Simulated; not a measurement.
# TlCrF4, B3LYP: a self-consistent calculation at fixed positions

Program: an electronic-structure code (development build), plane waves with its own PAW datasets. The cell is a known structure type with other elements put in, at an estimated volume. It was generated, and needn't be a real material.

## Input

Lengths are in Å, energies in eV and positions fractional. Keys for the starting density, mixing and convergence are left out.

```yaml
crystal:
  lattice:
    - [3.58451765, 0.0, 0.0]
    - [0.0, 3.58451765, 0.0]
    - [0.0, 0.0, 6.30001678]
  atoms:
    - { symbol: Tl, position: [0.5, 0.5, 0.5] }
    - { symbol: Cr, position: [0.0, 0.0, 0.0], spin: 3.0 }
    - { symbol: F, position: [0.5, 0.0, 0.0] }
    - { symbol: F, position: [0.0, 0.5, 0.0] }
    - { symbol: F, position: [0.0, 0.0, 0.2737] }
    - { symbol: F, position: [0.0, 0.0, 0.7263] }
kpoints:
  mp_grid: { grid: [3, 3, 2], shift: [0, 0, 0] }
magnetization:
  spin_polarized: true
scf:
  occupations: { method: fermi_dirac, width: 0.0172 }
hamiltonian:
  pseudopotentials: { kind: paw }
  xc: b3lyp
basis:
  ecutwfc: 420
```

## Result

The hybrid ran on the mesh above. Its free energy and density were then corrected to a 5×5×3 mesh, by adding the change that a BLYP run showed between the two meshes.

- Free energy: -18089.2387 eV per cell, -3014.8731 eV per atom (its zero depends on the PAW datasets)
- Valence electrons: 55
- k-points at the start of the run: 6
- Spin: collinear
- Total spin moment of the cell: about 3.0 μB

Electrons near each atom are the smooth valence density's integral over a sphere (radii in Å: Tl 1.40, Cr 1.40, F 0.96). The spheres may overlap, only waves up to 11 Å⁻¹ are summed, and the values aren't ionic charges. The spin moments are the program's own, from other spheres that don't overlap.

| Atom | Electrons | Spin moment, μB |
|---|---|---|
| Tl 1 | 11.10 | 0.01 |
| Cr 2 | 16.32 | 2.19 |
| F 3 | 6.91 | 0.05 |
| F 4 | 6.91 | 0.05 |
| F 5 | 6.83 | 0.04 |
| F 6 | 6.83 | 0.04 |

Long-wave Fourier components of the smooth valence density, as its integral over the cell times exp(-iG·r), in electrons:

| h k l | d, Å | Re | Im |
|---|---|---|---|
| 0 0 1 | 6.300 | 12.8 | 0.00 |
| 0 1 0 | 3.584 | 14.0 | 0.00 |
| 1 0 0 | 3.584 | 14.0 | 0.00 |
| 0 0 2 | 3.150 | 17.2 | 0.00 |
| 0 1 1 | 3.115 | 14.9 | 0.00 |
| 0 1 -1 | 3.115 | 14.9 | 0.00 |
| 1 0 1 | 3.115 | 14.9 | 0.00 |
| 1 0 -1 | 3.115 | 14.9 | 0.00 |
| 1 1 0 | 2.535 | 13.9 | 0.00 |
| 1 -1 0 | 2.535 | 13.9 | 0.00 |
| 0 1 2 | 2.366 | -6.46 | 0.00 |
| 0 1 -2 | 2.366 | -6.46 | 0.00 |
| 1 0 2 | 2.366 | -6.46 | 0.00 |
| 1 0 -2 | 2.366 | -6.46 | 0.00 |

This state isn't known to be the ground state. A hybrid can settle in a wrong state on a partly filled d or f shell, so these values are doubtful.
